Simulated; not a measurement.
# Dy2K2Cd2S6, PBE: a self-consistent calculation at fixed positions

Program: an electronic-structure code (development build), plane waves with its own PAW datasets. The cell is a known structure type with other elements put in, then strained and with its atoms displaced. It was generated, and needn't be a real material.

## Input

Lengths are in Å, energies in eV and positions fractional. Keys for the starting density, mixing and convergence are left out.

```yaml
crystal:
  lattice:
    - [4.071727, -0.000142, -0.000433]
    - [2.036129, -7.596796, -0.000465]
    - [0.001131, -0.000348, -10.637785]
  atoms:
    - { symbol: Dy, position: [0.009607, 0.986836, 0.003639] }
    - { symbol: Dy, position: [0.977326, 0.995718, 0.500261] }
    - { symbol: K, position: [0.77699, 0.486944, 0.72888] }
    - { symbol: K, position: [0.234908, 0.497284, 0.224694] }
    - { symbol: Cd, position: [0.428828, 0.0723, 0.751309] }
    - { symbol: Cd, position: [0.566613, 0.890291, 0.25853] }
    - { symbol: S, position: [0.402234, 0.208721, 0.962672] }
    - { symbol: S, position: [0.636813, 0.768387, 0.460767] }
    - { symbol: S, position: [0.595465, 0.776659, 0.042206] }
    - { symbol: S, position: [0.301701, 0.233973, 0.563837] }
    - { symbol: S, position: [0.073524, 0.880368, 0.758717] }
    - { symbol: S, position: [0.948239, 0.136325, 0.259425] }
kpoints:
  mp_grid: { grid: [5, 3, 2], shift: [0.5, 0.0, 0.5] }
magnetization:
  spin_polarized: false
scf:
  occupations: { method: fermi_dirac }
  lower_state_search: "off"
hamiltonian:
  pseudopotentials: { kind: paw }
  xc: pbe
basis:
  ecutwfc: 420
```

## Result

- Free energy: -46215.1075 eV per cell, -3851.2590 eV per atom (its zero depends on the PAW datasets)
- Energy extrapolated to zero smearing: -46214.3372 eV per cell
- Valence electrons: 134
- k-points at the start of the run: 15
- Spin: not polarised

Electrons near each atom are the smooth valence density's integral over a sphere (radii in Å: Dy 1.40, K 1.40, Cd 1.40, S 1.32). The spheres may overlap, only waves up to 11 Å⁻¹ are summed, and the values aren't ionic charges.

| Atom | Electrons |
|---|---|
| Dy 1 | 17.97 |
| Dy 2 | 17.90 |
| K 3 | 7.80 |
| K 4 | 7.79 |
| Cd 5 | 19.02 |
| Cd 6 | 18.87 |
| S 7 | 5.35 |
| S 8 | 5.42 |
| S 9 | 5.40 |
| S 10 | 5.39 |
| S 11 | 5.42 |
| S 12 | 5.26 |

Long-wave Fourier components of the smooth valence density, as its integral over the cell times exp(-iG·r), in electrons:

| h k l | d, Å | Re | Im |
|---|---|---|---|
| 0 0 1 | 10.638 | -0.42 | 0.33 |
| 0 1 0 | 7.597 | 62.4 | 4.48 |
| 0 1 1 | 6.182 | 18.3 | 3.01 |
| 0 1 -1 | 6.182 | -17.9 | -1.82 |
| 0 0 2 | 5.319 | -8.07 | -3.12 |
| 0 1 2 | 4.357 | 10.7 | 5.49 |
| 0 1 -2 | 4.357 | 14.9 | -5.08 |
| 1 1 0 | 3.933 | -7.92 | -3.67 |
| 1 0 0 | 3.933 | -0.13 | -0.55 |
| 0 2 0 | 3.798 | 39.0 | 6.83 |
| 1 1 1 | 3.689 | 4.50 | -0.04 |
| 1 0 1 | 3.689 | 5.13 | -4.35 |
| 1 1 -1 | 3.689 | -0.78 | 1.96 |
| 1 0 -1 | 3.689 | -8.57 | -5.06 |

This state isn't known to be the ground state.
